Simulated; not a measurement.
# NaBr6YCs2, r2SCAN: a self-consistent calculation at fixed positions

Program: an electronic-structure code (development build), plane waves with its own PAW datasets. The cell is strained, with displaced atoms. It was generated, and needn't be a real material.

## Input

Lengths are in Å, energies in eV and positions fractional. Keys for the starting density, mixing and convergence are left out.

```yaml
crystal:
  lattice:
    - [0.017123, 5.682718, 5.63822]
    - [5.58511, 0.041403, 5.61394]
    - [5.555938, 5.629266, 0.070575]
  atoms:
    - { symbol: Na, position: [0.512952, 0.47504, 0.505734] }
    - { symbol: Br, position: [0.758402, 0.237536, 0.24959] }
    - { symbol: Br, position: [0.240009, 0.763879, 0.2572] }
    - { symbol: Br, position: [0.236576, 0.726364, 0.775115] }
    - { symbol: Br, position: [0.788326, 0.237202, 0.769026] }
    - { symbol: Br, position: [0.222275, 0.245586, 0.764421] }
    - { symbol: Br, position: [0.758125, 0.762579, 0.248904] }
    - { symbol: "Y", position: [0.011883, 0.019476, 0.00129] }
    - { symbol: Cs, position: [0.228442, 0.256845, 0.213935] }
    - { symbol: Cs, position: [0.759177, 0.746022, 0.740369] }
kpoints:
  mp_grid: { grid: [3, 3, 3], shift: [0.0, 0.5, 0.5] }
magnetization:
  spin_polarized: false
scf:
  occupations: { method: fermi_dirac }
  lower_state_search: "off"
hamiltonian:
  pseudopotentials: { kind: paw }
  xc: r2scan
basis:
  ecutwfc: 500
```

## Result

- Free energy: -33497.4462 eV per cell, -3349.7446 eV per atom (its zero depends on the PAW datasets)
- Energy extrapolated to zero smearing: -33497.4462 eV per cell
- Valence electrons: 80
- k-points at the start of the run: 14
- Spin: not polarised

Electrons near each atom are the smooth valence density's integral over a sphere (radii in Å: Na 1.40, Br 1.40, Y 1.40, Cs 1.40). The spheres may overlap, only waves up to 11 Å⁻¹ are summed, and the values aren't ionic charges.

| Atom | Electrons |
|---|---|
| Na 1 | 8.24 |
| Br 2 | 6.21 |
| Br 3 | 6.16 |
| Br 4 | 6.14 |
| Br 5 | 6.20 |
| Br 6 | 6.26 |
| Br 7 | 6.14 |
| Y 8 | 9.01 |
| Cs 9 | 6.68 |
| Cs 10 | 6.67 |

Long-wave Fourier components of the smooth valence density, as its integral over the cell times exp(-iG·r), in electrons:

| h k l | d, Å | Re | Im |
|---|---|---|---|
| 1 1 1 | 6.511 | 0.96 | -2.55 |
| 1 0 0 | 6.484 | 5.99 | 0.00 |
| 0 1 0 | 6.448 | 1.51 | -2.23 |
| 0 0 1 | 6.402 | 3.80 | 0.18 |
| 1 0 1 | 5.635 | 15.5 | -2.46 |
| 1 1 0 | 5.590 | 14.6 | -1.42 |
| 0 1 1 | 5.562 | 14.7 | -3.93 |
| 2 1 1 | 4.002 | 14.7 | 2.03 |
| 1 -1 0 | 3.963 | 14.5 | 1.39 |
| 1 2 1 | 3.959 | 14.0 | -1.98 |
| 1 1 2 | 3.954 | 14.0 | 3.37 |
| 0 1 -1 | 3.935 | 14.1 | 0.01 |
| 1 0 -1 | 3.926 | 14.7 | -3.46 |
| 2 1 2 | 3.408 | 0.22 | 0.41 |

This state isn't known to be the ground state.
